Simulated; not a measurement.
# Sr2, r2SCAN: a self-consistent calculation at fixed positions

Program: an electronic-structure code (development build), plane waves with its own PAW datasets. The cell is a known structure type with other elements put in, at an estimated volume. It was generated, and needn't be a real material.

## Input

Lengths are in Å, energies in eV and positions fractional. Keys for the starting density, mixing and convergence are left out.

```yaml
crystal:
  lattice:
    - [1.927361, 3.338285, 0.0]
    - [-1.927361, 3.338285, 0.0]
    - [0.0, 0.0, 6.113479]
  atoms:
    - { symbol: Sr, position: [0.3333, 0.3334, 0.25] }
    - { symbol: Sr, position: [0.6666, 0.6667, 0.75] }
kpoints:
  mp_grid: { grid: [5, 5, 3], shift: [0.0, 0.0, 0.0] }
magnetization:
  spin_polarized: false
scf:
  occupations: { method: methfessel_paxton, width: 0.27 }
  lower_state_search: "off"
hamiltonian:
  pseudopotentials: { kind: paw }
  xc: r2scan
basis:
  ecutwfc: 500
```

## Result

- Free energy: -7109.5840 eV per cell, -3554.7920 eV per atom (its zero depends on the PAW datasets)
- Energy extrapolated to zero smearing: -7109.5856 eV per cell
- Valence electrons: 20
- k-points at the start of the run: 18
- Spin: not polarised

Electrons near each atom are the smooth valence density's integral over a sphere (radii in Å: Sr 1.40). The spheres may overlap, only waves up to 11 Å⁻¹ are summed, and the values aren't ionic charges.

| Atom | Electrons |
|---|---|
| Sr 1 | 8.07 |
| Sr 2 | 8.07 |

Long-wave Fourier components of the smooth valence density, as its integral over the cell times exp(-iG·r), in electrons:

| h k l | d, Å | Re | Im |
|---|---|---|---|
| 0 1 0 | 3.338 | -4.98 | 0.00 |
| 1 0 0 | 3.338 | -4.98 | 0.00 |
| 1 1 0 | 3.338 | -4.98 | 0.00 |
| 0 0 2 | 3.057 | -9.30 | 0.00 |
| 0 1 1 | 2.930 | -7.76 | 0.00 |
| 0 1 -1 | 2.930 | 7.76 | 0.00 |
| 1 0 1 | 2.930 | -7.76 | 0.00 |
| 1 0 -1 | 2.930 | 7.76 | 0.00 |
| 1 1 1 | 2.930 | 7.76 | 0.00 |
| 1 1 -1 | 2.930 | -7.76 | 0.00 |
| 0 1 2 | 2.254 | 3.08 | 0.00 |
| 0 1 -2 | 2.254 | 3.08 | 0.00 |
| 1 0 2 | 2.254 | 3.08 | 0.00 |
| 1 0 -2 | 2.254 | 3.08 | 0.00 |

This state isn't known to be the ground state.
